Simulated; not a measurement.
# Sr2F12Pb2P, r2SCAN: a self-consistent calculation at fixed positions

Program: an electronic-structure code (development build), plane waves with its own PAW datasets. The cell is a crystal's, with a point defect. It was generated, and needn't be a real material.

## Input

Lengths are in Å, energies in eV and positions fractional. Keys for the starting density, mixing and convergence are left out.

```yaml
crystal:
  lattice:
    - [5.489652, -0.186709, -0.033854]
    - [-0.186709, 5.428924, -0.053766]
    - [-0.058222, -0.092465, 9.306292]
  atoms:
    - { symbol: Sr, position: [0.012347, 0.007963, 0.002174] }
    - { symbol: Sr, position: [0.99038, 0.993416, 0.501228] }
    - { symbol: F, position: [0.176329, 0.181992, 0.267118] }
    - { symbol: F, position: [0.828583, 0.204739, 0.755248] }
    - { symbol: F, position: [0.803274, 0.791205, 0.256984] }
    - { symbol: F, position: [0.196215, 0.795513, 0.757673] }
    - { symbol: F, position: [0.800906, 0.806963, 0.749566] }
    - { symbol: F, position: [0.204265, 0.807767, 0.262692] }
    - { symbol: F, position: [0.193545, 0.203121, 0.752908] }
    - { symbol: F, position: [0.804944, 0.18196, 0.256575] }
    - { symbol: F, position: [0.027856, 0.489039, 0.4942] }
    - { symbol: F, position: [0.500365, 0.018252, 0.996326] }
    - { symbol: F, position: [0.520136, 0.511452, 0.992097] }
    - { symbol: F, position: [0.532949, 0.530576, 0.498259] }
    - { symbol: Pb, position: [0.491391, 0.501905, 0.246053] }
    - { symbol: Pb, position: [0.487884, 0.512505, 0.762475] }
    - { symbol: P, position: [0.016141, 0.500271, 0.766122] }
kpoints:
  mp_grid: { grid: [4, 4, 2], shift: [0.5, 0.0, 0.0] }
magnetization:
  spin_polarized: false
scf:
  occupations: { method: fermi_dirac }
  lower_state_search: "off"
hamiltonian:
  pseudopotentials: { kind: paw }
  xc: r2scan
basis:
  ecutwfc: 500
```

## Result

- Free energy: -41430.6088 eV per cell, -2437.0946 eV per atom (its zero depends on the PAW datasets)
- Energy extrapolated to zero smearing: -41430.5284 eV per cell
- Valence electrons: 137
- k-points at the start of the run: 16
- Spin: not polarised

Electrons near each atom are the smooth valence density's integral over a sphere (radii in Å: Sr 1.40, F 0.96, Pb 1.40, P 1.39). The spheres may overlap, only waves up to 11 Å⁻¹ are summed, and the values aren't ionic charges.

| Atom | Electrons |
|---|---|
| Sr 1 | 7.87 |
| Sr 2 | 7.88 |
| F 3 | 6.64 |
| F 4 | 6.76 |
| F 5 | 6.67 |
| F 6 | 6.78 |
| F 7 | 6.73 |
| F 8 | 6.64 |
| F 9 | 6.77 |
| F 10 | 6.62 |
| F 11 | 6.60 |
| F 12 | 6.67 |
| F 13 | 6.71 |
| F 14 | 6.67 |
| Pb 15 | 11.67 |
| Pb 16 | 12.03 |
| P 17 | 5.00 |

Long-wave Fourier components of the smooth valence density, as its integral over the cell times exp(-iG·r), in electrons:

| h k l | d, Å | Re | Im |
|---|---|---|---|
| 0 0 1 | 9.304 | 0.58 | 4.13 |
| 1 0 0 | 5.480 | 1.52 | -0.89 |
| 0 1 0 | 5.419 | -6.36 | 1.86 |
| 1 0 -1 | 4.750 | -15.4 | -2.73 |
| 0 1 -1 | 4.725 | 11.3 | 2.93 |
| 1 0 1 | 4.694 | -13.3 | 2.61 |
| 0 0 2 | 4.652 | -34.9 | 7.78 |
| 0 1 1 | 4.641 | 11.3 | -6.01 |
| 1 -1 0 | 3.992 | 34.0 | 4.26 |
| 1 1 0 | 3.727 | 31.8 | -3.75 |
| 1 -1 1 | 3.676 | -2.28 | -4.29 |
| 1 -1 -1 | 3.662 | 1.53 | -0.61 |
| 1 0 -2 | 3.570 | -4.40 | 1.71 |
| 0 1 -2 | 3.566 | 2.70 | 0.23 |

This state isn't known to be the ground state.
